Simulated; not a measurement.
# Sb4Zr4Pd4, PBE with spin-orbit coupling: a self-consistent calculation at fixed positions

Program: an electronic-structure code (development build), plane waves with its own PAW datasets. The cell is strained, with displaced atoms. It was generated, and needn't be a real material.

## Input

Lengths are in Å, energies in eV and positions fractional. Keys for the starting density, mixing and convergence are left out.

```yaml
crystal:
  lattice:
    - [6.877035, -0.004279, 0.059419]
    - [-0.002694, 4.345587, 0.012632]
    - [0.068627, 0.023179, 7.857912]
  atoms:
    - { symbol: Sb, position: [0.226778, 0.281052, 0.140275] }
    - { symbol: Sb, position: [0.250848, 0.705169, 0.60109] }
    - { symbol: Sb, position: [0.735656, 0.247534, 0.372966] }
    - { symbol: Sb, position: [0.71778, 0.733374, 0.92548] }
    - { symbol: Zr, position: [0.486462, 0.247613, 0.695968] }
    - { symbol: Zr, position: [0.995895, 0.735032, 0.161205] }
    - { symbol: Zr, position: [0.055895, 0.290114, 0.784954] }
    - { symbol: Zr, position: [0.50563, 0.760729, 0.309861] }
    - { symbol: Pd, position: [0.663102, 0.260535, 0.064848] }
    - { symbol: Pd, position: [0.867912, 0.747539, 0.569701] }
    - { symbol: Pd, position: [0.164427, 0.180281, 0.421911] }
    - { symbol: Pd, position: [0.354516, 0.776993, 0.956357] }
kpoints:
  mp_grid: { grid: [3, 4, 3], shift: [0.5, 0.0, 0.0] }
magnetization:
  noncollinear: true
  spin_orbit: true
scf:
  occupations: { method: fermi_dirac }
hamiltonian:
  pseudopotentials: { kind: paw_fr }
  xc: pbe
basis:
  ecutwfc: 420
```

## Result

- Free energy: -70590.6726 eV per cell, -5882.5561 eV per atom (its zero depends on the PAW datasets)
- Energy extrapolated to zero smearing: -70590.5638 eV per cell
- Valence electrons: 180
- k-points at the start of the run: 19
- Spin: spinor wavefunctions, with every site's spin moment under 0.01 μB

Electrons near each atom are the smooth valence density's integral over a sphere (radii in Å: Sb 1.40, Zr 1.40, Pd 1.40). The spheres may overlap, only waves up to 11 Å⁻¹ are summed, and the values aren't ionic charges.

| Atom | Electrons |
|---|---|
| Sb 1 | 13.65 |
| Sb 2 | 13.56 |
| Sb 3 | 13.44 |
| Sb 4 | 13.57 |
| Zr 5 | 10.04 |
| Zr 6 | 10.21 |
| Zr 7 | 10.03 |
| Zr 8 | 10.11 |
| Pd 9 | 17.70 |
| Pd 10 | 17.31 |
| Pd 11 | 17.67 |
| Pd 12 | 17.49 |

Long-wave Fourier components of the smooth valence density, as its integral over the cell times exp(-iG·r), in electrons:

| h k l | d, Å | Re | Im |
|---|---|---|---|
| 0 0 1 | 7.857 | 2.40 | -7.45 |
| 1 0 0 | 6.876 | -1.64 | -4.94 |
| 1 0 1 | 5.220 | -16.8 | 5.76 |
| 1 0 -1 | 5.130 | -22.8 | 5.50 |
| 0 1 0 | 4.346 | -1.18 | 1.18 |
| 0 0 2 | 3.929 | 23.2 | -6.67 |
| 0 1 1 | 3.812 | -24.0 | -1.14 |
| 0 1 -1 | 3.793 | 14.9 | 7.35 |
| 1 -1 0 | 3.676 | 0.61 | -2.71 |
| 1 1 0 | 3.671 | -3.13 | -3.24 |
| 2 0 0 | 3.438 | -29.1 | -9.25 |
| 1 0 2 | 3.437 | -8.21 | -2.53 |
| 1 0 -2 | 3.386 | 4.13 | 13.6 |
| 1 1 1 | 3.344 | -0.34 | -8.50 |

This state isn't known to be the ground state.
